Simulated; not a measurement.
# Mn2O4H4NaScSe2, PBE: a self-consistent calculation at fixed positions

Program: an electronic-structure code (development build), plane waves with its own PAW datasets. The cell is a stack of two films. It was generated, and needn't be a real material.

## Input

Lengths are in Å, energies in eV and positions fractional. Keys for the starting density, mixing and convergence are left out.

```yaml
crystal:
  lattice:
    - [3.525099, 0.000151, -0.000138]
    - [1.762418, -3.051798, -0.00204]
    - [-0.000624, 0.010282, 15.920768]
  atoms:
    - { symbol: Mn, position: [0.631603, 0.962016, 0.024292] }
    - { symbol: Mn, position: [0.631345, 0.972438, 0.252228] }
    - { symbol: O, position: [0.977841, 0.275658, 0.07792] }
    - { symbol: O, position: [0.007609, 0.31525, 0.306857] }
    - { symbol: O, position: [0.31925, 0.632944, 0.202678] }
    - { symbol: O, position: [0.336098, 0.618376, 0.431954] }
    - { symbol: H, position: [0.998098, 0.301099, 0.132298] }
    - { symbol: H, position: [0.936861, 0.32742, 0.356341] }
    - { symbol: H, position: [0.295235, 0.654427, 0.150729] }
    - { symbol: H, position: [0.297488, 0.638516, 0.377794] }
    - { symbol: Na, position: [0.651793, 0.53065, 0.530122] }
    - { symbol: Sc, position: [0.929153, 0.904519, 0.7882] }
    - { symbol: Se, position: [0.670607, 0.56455, 0.90004] }
    - { symbol: Se, position: [0.279518, 0.207984, 0.678594] }
kpoints:
  mp_grid: { grid: [6, 6, 2], shift: [0.0, 0.0, 0.0] }
magnetization:
  spin_polarized: false
scf:
  occupations: { method: fermi_dirac }
  lower_state_search: "off"
hamiltonian:
  pseudopotentials: { kind: paw }
  xc: pbe
basis:
  ecutwfc: 420
```

## Result

- Free energy: -24688.3258 eV per cell, -1763.4518 eV per atom (its zero depends on the PAW datasets)
- Energy extrapolated to zero smearing: -24688.0838 eV per cell
- Valence electrons: 110
- k-points at the start of the run: 40
- Spin: not polarised

Electrons near each atom are the smooth valence density's integral over a sphere (radii in Å: Mn 1.40, O 0.95, H 0.66, Na 1.40, Sc 1.40, Se 1.40). The spheres may overlap, only waves up to 11 Å⁻¹ are summed, and the values aren't ionic charges.

| Atom | Electrons |
|---|---|
| Mn 1 | 14.18 |
| Mn 2 | 14.22 |
| O 3 | 5.88 |
| O 4 | 5.94 |
| O 5 | 5.95 |
| O 6 | 5.91 |
| H 7 | 1.33 |
| H 8 | 1.52 |
| H 9 | 1.51 |
| H 10 | 1.37 |
| Na 11 | 8.68 |
| Sc 12 | 9.67 |
| Se 13 | 15.20 |
| Se 14 | 15.12 |

Long-wave Fourier components of the smooth valence density, as its integral over the cell times exp(-iG·r), in electrons:

| h k l | d, Å | Re | Im |
|---|---|---|---|
| 0 0 1 | 15.921 | 13.5 | -0.95 |
| 0 0 2 | 7.960 | -8.92 | 0.47 |
| 0 0 3 | 5.307 | 8.47 | 8.45 |
| 0 0 4 | 3.980 | 15.8 | 1.81 |
| 0 0 5 | 3.184 | -11.7 | -21.8 |
| 1 0 0 | 3.053 | -14.2 | 14.0 |
| 1 1 0 | 3.053 | -13.7 | -6.90 |
| 0 1 0 | 3.052 | 1.93 | 0.68 |
| 1 0 1 | 2.998 | 2.10 | 22.1 |
| 1 1 -1 | 2.998 | -12.7 | 1.75 |
| 0 1 -1 | 2.998 | 6.61 | 9.84 |
| 1 0 -1 | 2.998 | -4.19 | 14.1 |
| 1 1 1 | 2.998 | -1.57 | 0.35 |
| 0 1 1 | 2.997 | 14.3 | 1.57 |

This state isn't known to be the ground state.
